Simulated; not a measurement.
# Sc2Te4, r2SCAN: a self-consistent calculation at fixed positions

Program: an electronic-structure code (development build), plane waves with its own PAW datasets. The cell is a known structure type with other elements put in, at an estimated volume. It was generated, and needn't be a real material.

## Input

Lengths are in Å, energies in eV and positions fractional. Keys for the starting density, mixing and convergence are left out.

```yaml
crystal:
  lattice:
    - [1.779822, 3.082738, 0.0]
    - [-1.779822, 3.082738, 0.0]
    - [0.0, 0.0, 14.125281]
  atoms:
    - { symbol: Sc, position: [0.3333, 0.3334, 0.25] }
    - { symbol: Sc, position: [0.6666, 0.6667, 0.75] }
    - { symbol: Te, position: [0.3333, 0.3334, 0.625] }
    - { symbol: Te, position: [0.6666, 0.6667, 0.125] }
    - { symbol: Te, position: [0.3333, 0.3334, 0.875] }
    - { symbol: Te, position: [0.6667, 0.6667, 0.375] }
kpoints:
  mp_grid: { grid: [6, 6, 2], shift: [0.0, 0.0, 0.0] }
magnetization:
  spin_polarized: false
scf:
  occupations: { method: fermi_dirac }
  lower_state_search: "off"
hamiltonian:
  pseudopotentials: { kind: paw }
  xc: r2scan
basis:
  ecutwfc: 500
```

## Result

- Free energy: -32263.7574 eV per cell, -5377.2929 eV per atom (its zero depends on the PAW datasets)
- Energy extrapolated to zero smearing: -32263.6605 eV per cell
- Valence electrons: 86
- k-points at the start of the run: 40
- Spin: not polarised

Electrons near each atom are the smooth valence density's integral over a sphere (radii in Å: Sc 1.40, Te 1.40). The spheres may overlap, only waves up to 11 Å⁻¹ are summed, and the values aren't ionic charges.

| Atom | Electrons |
|---|---|
| Sc 1 | 9.94 |
| Sc 2 | 9.94 |
| Te 3 | 14.27 |
| Te 4 | 14.27 |
| Te 5 | 14.27 |
| Te 6 | 14.27 |

Long-wave Fourier components of the smooth valence density, as its integral over the cell times exp(-iG·r), in electrons:

| h k l | d, Å | Re | Im |
|---|---|---|---|
| 0 0 2 | 7.063 | -19.3 | 0.00 |
| 0 0 4 | 3.531 | -28.4 | 0.00 |
| 0 1 0 | 3.083 | -25.9 | 0.01 |
| 1 0 0 | 3.083 | -25.9 | -0.01 |
| 1 1 0 | 3.083 | -25.9 | 0.00 |
| 0 1 1 | 3.012 | 12.1 | 0.00 |
| 0 1 -1 | 3.012 | -12.1 | 0.00 |
| 1 0 1 | 3.012 | 12.1 | 0.00 |
| 1 0 -1 | 3.012 | -12.2 | 0.00 |
| 1 1 1 | 3.012 | -12.1 | 0.00 |
| 1 1 -1 | 3.012 | 12.1 | -0.01 |
| 0 1 2 | 2.825 | 6.15 | 0.00 |
| 0 1 -2 | 2.825 | 6.15 | 0.00 |
| 1 0 2 | 2.825 | 6.15 | 0.01 |

This state isn't known to be the ground state.
